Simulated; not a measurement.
# Br2Ho2O2, Hartree-Fock: a self-consistent calculation at fixed positions

Program: an electronic-structure code (development build), plane waves with its own PAW datasets. The cell is a known structure type with other elements put in, at an estimated volume. It was generated, and needn't be a real material.

## Input

Lengths are in Å, energies in eV and positions fractional. Keys for the starting density, mixing and convergence are left out.

```yaml
crystal:
  lattice:
    - [3.855317, 0.0, 0.0]
    - [0.0, 3.855317, 0.0]
    - [0.0, 0.0, 8.464034]
  atoms:
    - { symbol: Br, position: [0.0, 0.5, 0.67] }
    - { symbol: Br, position: [0.5, 0.0, 0.33] }
    - { symbol: Ho, position: [0.0, 0.5, 0.133] }
    - { symbol: Ho, position: [0.5, 0.0, 0.867] }
    - { symbol: O, position: [0.0, 0.0, 0.0] }
    - { symbol: O, position: [0.5, 0.5, 0.0] }
kpoints:
  mp_grid: { grid: [3, 3, 1], shift: [0, 0, 0] }
magnetization:
  spin_polarized: false
scf:
  occupations: { method: fermi_dirac }
hamiltonian:
  pseudopotentials: { kind: paw }
  xc: hf
basis:
  ecutwfc: 420
```

## Result

The hybrid ran on the mesh above. Its free energy and density were then corrected to a 5×5×2 mesh, by adding the change that a PBE run showed between the two meshes.

- Free energy: -29029.7726 eV per cell, -4838.2954 eV per atom (its zero depends on the PAW datasets)
- Valence electrons: 68
- Spin: not polarised

Electrons near each atom are the smooth valence density's integral over a sphere (radii in Å: Br 1.40, Ho 1.40, O 0.95). The spheres may overlap, only waves up to 11 Å⁻¹ are summed, and the values aren't ionic charges.

| Atom | Electrons |
|---|---|
| Br 1 | 6.20 |
| Br 2 | 6.20 |
| Ho 3 | 18.69 |
| Ho 4 | 18.69 |
| O 5 | 5.94 |
| O 6 | 5.94 |

Long-wave Fourier components of the smooth valence density, as its integral over the cell times exp(-iG·r), in electrons:

| h k l | d, Å | Re | Im |
|---|---|---|---|
| 0 0 1 | 8.464 | 31.7 | 0.00 |
| 0 0 2 | 4.232 | 2.94 | 0.00 |
| 0 1 1 | 3.509 | 0.00 | 15.1 |
| 0 1 -1 | 3.509 | 0.00 | -15.1 |
| 1 0 1 | 3.509 | -0.01 | -15.1 |
| 1 0 -1 | 3.509 | 0.01 | 15.1 |
| 0 1 2 | 2.850 | 0.00 | 30.1 |
| 0 1 -2 | 2.850 | 0.00 | -30.1 |
| 1 0 2 | 2.850 | 0.01 | -30.1 |
| 1 0 -2 | 2.850 | -0.01 | 30.1 |
| 0 0 3 | 2.821 | -6.70 | 0.00 |
| 1 1 0 | 2.726 | -20.8 | 0.00 |
| 1 -1 0 | 2.726 | -20.8 | 0.00 |
| 1 1 1 | 2.595 | -5.73 | -0.02 |

This state isn't known to be the ground state.
